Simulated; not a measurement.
# Sc3SnB, PBE0: a self-consistent calculation at fixed positions

Program: an electronic-structure code (development build), plane waves with its own PAW datasets. The cell is strained, with displaced atoms. It was generated, and needn't be a real material.

## Input

Lengths are in Å, energies in eV and positions fractional. Keys for the starting density, mixing and convergence are left out.

```yaml
crystal:
  lattice:
    - [4.611463, -0.037303, 0.005671]
    - [-0.037303, 4.612291, 3.1e-05]
    - [0.005671, 3.1e-05, 4.624172]
  atoms:
    - { symbol: Sc, position: [0.959067, 0.54068, 0.528702] }
    - { symbol: Sc, position: [0.500272, 0.00362, 0.513808] }
    - { symbol: Sc, position: [0.478894, 0.461268, 0.999562] }
    - { symbol: Sn, position: [0.983464, 0.009047, 0.001768] }
    - { symbol: B, position: [0.479451, 0.503844, 0.527677] }
kpoints:
  mp_grid: { grid: [2, 2, 2], shift: [0, 0, 0] }
magnetization:
  spin_polarized: false
scf:
  occupations: { method: fermi_dirac }
hamiltonian:
  pseudopotentials: { kind: paw }
  xc: pbe0
basis:
  ecutwfc: 420
```

## Result

The hybrid ran on the mesh above. Its free energy and density were then corrected to a 4×4×4 mesh, by adding the change that a PBE run showed between the two meshes.

- Free energy: -12595.2779 eV per cell, -2519.0556 eV per atom (its zero depends on the PAW datasets)
- Valence electrons: 50
- k-points at the start of the run: 8
- Spin: not polarised

Electrons near each atom are the smooth valence density's integral over a sphere (radii in Å: Sc 1.40, Sn 1.40, B 1.15). The spheres may overlap, only waves up to 11 Å⁻¹ are summed, and the values aren't ionic charges.

| Atom | Electrons |
|---|---|
| Sc 1 | 9.59 |
| Sc 2 | 9.59 |
| Sc 3 | 9.60 |
| Sn 4 | 12.34 |
| B 5 | 3.03 |

Long-wave Fourier components of the smooth valence density, as its integral over the cell times exp(-iG·r), in electrons:

| h k l | d, Å | Re | Im |
|---|---|---|---|
| 0 0 1 | 4.624 | 0.35 | 2.58 |
| 0 1 0 | 4.612 | 0.63 | -0.66 |
| 1 0 0 | 4.611 | -0.13 | 1.88 |
| 1 -1 0 | 3.288 | 4.66 | -2.52 |
| 1 0 1 | 3.269 | 3.89 | -1.33 |
| 0 1 1 | 3.265 | 3.44 | -4.69 |
| 0 1 -1 | 3.265 | 4.07 | -2.64 |
| 1 0 -1 | 3.261 | 4.44 | -1.59 |
| 1 1 0 | 3.235 | 3.35 | 3.15 |
| 1 -1 1 | 2.682 | 22.6 | 2.00 |
| 1 -1 -1 | 2.677 | 21.6 | 4.43 |
| 1 1 1 | 2.653 | 22.3 | 0.83 |
| 1 1 -1 | 2.648 | 22.4 | 3.48 |
| 0 0 2 | 2.312 | 21.0 | -3.03 |

This state isn't known to be the ground state.
